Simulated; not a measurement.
# O8Gd4Na4, PBE: a self-consistent calculation at fixed positions

Program: an electronic-structure code (development build), plane waves with its own PAW datasets. The cell is a slab in vacuum. It was generated, and needn't be a real material.

## Input

Lengths are in Å, energies in eV and positions fractional. Keys for the starting density, mixing and convergence are left out.

```yaml
crystal:
  lattice:
    - [4.656862, 0.0, 0.0]
    - [-0.125624, 4.830808, 0.0]
    - [0.0, 0.0, 21.531513]
  atoms:
    - { symbol: O, position: [0.650357, 0.672159, 0.200888] }
    - { symbol: O, position: [0.17514, 0.187104, 0.453002] }
    - { symbol: O, position: [0.143212, 0.646269, 0.077588] }
    - { symbol: O, position: [0.664496, 0.153797, 0.325439] }
    - { symbol: O, position: [0.633833, 0.122981, 0.049236] }
    - { symbol: O, position: [0.163262, 0.681305, 0.296939] }
    - { symbol: O, position: [0.145536, 0.152232, 0.172368] }
    - { symbol: O, position: [0.66809, 0.69474, 0.423769] }
    - { symbol: Gd, position: [0.146594, 0.144066, 0.059987] }
    - { symbol: Gd, position: [0.654462, 0.677714, 0.310933] }
    - { symbol: Gd, position: [0.161307, 0.663083, 0.185504] }
    - { symbol: Gd, position: [0.671575, 0.21167, 0.438573] }
    - { symbol: Na, position: [0.661512, 0.61847, 0.062978] }
    - { symbol: Na, position: [0.161219, 0.167698, 0.309374] }
    - { symbol: Na, position: [0.667166, 0.156536, 0.185423] }
    - { symbol: Na, position: [0.171396, 0.701293, 0.436129] }
kpoints:
  mp_grid: { grid: [4, 4, 1], shift: [0.0, 0.0, 0.0] }
magnetization:
  spin_polarized: false
scf:
  occupations: { method: fermi_dirac }
  lower_state_search: "off"
hamiltonian:
  pseudopotentials: { kind: paw }
  xc: pbe
basis:
  ecutwfc: 420
```

## Result

- Free energy: -47804.8275 eV per cell, -2987.8017 eV per atom (its zero depends on the PAW datasets)
- Energy extrapolated to zero smearing: -47803.2085 eV per cell
- Valence electrons: 156
- k-points at the start of the run: 10
- Spin: not polarised

Electrons near each atom are the smooth valence density's integral over a sphere (radii in Å: O 0.95, Gd 1.40, Na 1.40). The spheres may overlap, only waves up to 11 Å⁻¹ are summed, and the values aren't ionic charges.

| Atom | Electrons |
|---|---|
| O 1 | 5.63 |
| O 2 | 5.56 |
| O 3 | 5.61 |
| O 4 | 5.60 |
| O 5 | 5.57 |
| O 6 | 5.62 |
| O 7 | 5.61 |
| O 8 | 5.60 |
| Gd 9 | 15.82 |
| Gd 10 | 15.87 |
| Gd 11 | 15.88 |
| Gd 12 | 15.80 |
| Na 13 | 8.41 |
| Na 14 | 8.41 |
| Na 15 | 8.43 |
| Na 16 | 8.40 |

Long-wave Fourier components of the smooth valence density, as the integral over the cell of the density times exp(-iG·r), in electrons:

| h k l | d, Å | Re | Im |
|---|---|---|---|
| 0 0 1 | 21.532 | 0.81 | -101 |
| 0 0 2 | 10.766 | 0.34 | -1.09 |
| 0 0 3 | 7.177 | -0.74 | -38.2 |
| 0 0 4 | 5.383 | 1.04 | -0.03 |
| 0 1 0 | 4.831 | 1.01 | 0.88 |
| 0 1 1 | 4.714 | 11.3 | 3.95 |
| 0 1 -1 | 4.714 | -7.42 | -2.40 |
| 1 0 0 | 4.655 | 0.84 | 0.52 |
| 1 0 1 | 4.550 | 10.2 | -14.0 |
| 1 0 -1 | 4.550 | 9.49 | -13.4 |
| 0 1 2 | 4.407 | 8.90 | -21.2 |
| 0 1 -2 | 4.407 | 8.61 | -20.4 |
| 0 0 5 | 4.306 | -1.06 | -33.9 |
| 1 0 2 | 4.273 | -16.7 | -12.3 |

This state isn't known to be the ground state. Spin polarisation was switched off, and a magnetic state may lie much lower.
